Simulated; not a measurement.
# Sn4Cl8, PBE: a self-consistent calculation at fixed positions

Program: an electronic-structure code (development build), plane waves with its own PAW datasets. The cell is a crystal's, with a point defect. It was generated, and needn't be a real material.

## Input

Lengths are in Å, energies in eV and positions fractional. Keys for the starting density, mixing and convergence are left out.

```yaml
crystal:
  lattice:
    - [7.64877, -0.060346, -0.073413]
    - [-0.071295, 9.143623, -0.192679]
    - [-0.041732, -0.092709, 4.356748]
  atoms:
    - { symbol: Sn, position: [0.021777, 0.850772, 0.239808] }
    - { symbol: Cl, position: [0.978743, 0.159373, 0.736758] }
    - { symbol: Cl, position: [0.522569, 0.656469, 0.252312] }
    - { symbol: Cl, position: [0.488677, 0.342568, 0.732024] }
    - { symbol: Cl, position: [0.645152, 0.077842, 0.248464] }
    - { symbol: Cl, position: [0.357772, 0.921888, 0.731127] }
    - { symbol: Cl, position: [0.148299, 0.418558, 0.222524] }
    - { symbol: Cl, position: [0.851698, 0.569514, 0.748391] }
    - { symbol: Sn, position: [0.223143, 0.077987, 0.244938] }
    - { symbol: Cl, position: [0.769893, 0.918425, 0.740422] }
    - { symbol: Sn, position: [0.728045, 0.415411, 0.246634] }
    - { symbol: Sn, position: [0.271634, 0.570526, 0.734496] }
kpoints:
  mp_grid: { grid: [3, 2, 4], shift: [0.5, 0.5, 0.0] }
magnetization:
  spin_polarized: false
scf:
  occupations: { method: fermi_dirac }
  lower_state_search: "off"
hamiltonian:
  pseudopotentials: { kind: paw }
  xc: pbe
basis:
  ecutwfc: 420
```

## Result

- Free energy: -32739.3101 eV per cell, -2728.2758 eV per atom (its zero depends on the PAW datasets)
- Energy extrapolated to zero smearing: -32739.2535 eV per cell
- Valence electrons: 112
- k-points at the start of the run: 12
- Spin: not polarised

Electrons near each atom are the smooth valence density's integral over a sphere (radii in Å: Sn 1.40, Cl 1.28). The spheres may overlap, only waves up to 11 Å⁻¹ are summed, and the values aren't ionic charges.

| Atom | Electrons |
|---|---|
| Sn 1 | 12.00 |
| Cl 2 | 6.15 |
| Cl 3 | 6.17 |
| Cl 4 | 6.19 |
| Cl 5 | 6.10 |
| Cl 6 | 6.15 |
| Cl 7 | 6.19 |
| Cl 8 | 6.20 |
| Sn 9 | 12.02 |
| Cl 10 | 6.07 |
| Sn 11 | 11.92 |
| Sn 12 | 11.93 |

Long-wave Fourier components of the smooth valence density, as the integral over the cell of the density times exp(-iG·r), in electrons:

| h k l | d, Å | Re | Im |
|---|---|---|---|
| 0 1 0 | 9.136 | -1.79 | 0.54 |
| 1 0 0 | 7.647 | 5.18 | -6.26 |
| 1 -1 0 | 5.912 | 5.43 | -9.06 |
| 1 1 0 | 5.818 | 12.3 | -1.72 |
| 0 2 0 | 4.568 | 22.8 | 2.38 |
| 0 0 1 | 4.353 | -0.90 | -10.4 |
| 0 1 -1 | 3.997 | 5.21 | 8.09 |
| 1 -2 0 | 3.950 | 11.4 | -8.14 |
| 1 2 0 | 3.894 | -14.1 | 0.25 |
| 0 1 1 | 3.866 | -4.97 | -8.55 |
| 2 0 0 | 3.824 | -14.1 | -4.23 |
| 1 0 -1 | 3.816 | -2.20 | 6.04 |
| 1 0 1 | 3.752 | 5.48 | -5.53 |
| 1 1 -1 | 3.558 | 12.0 | 2.62 |

This state isn't known to be the ground state.
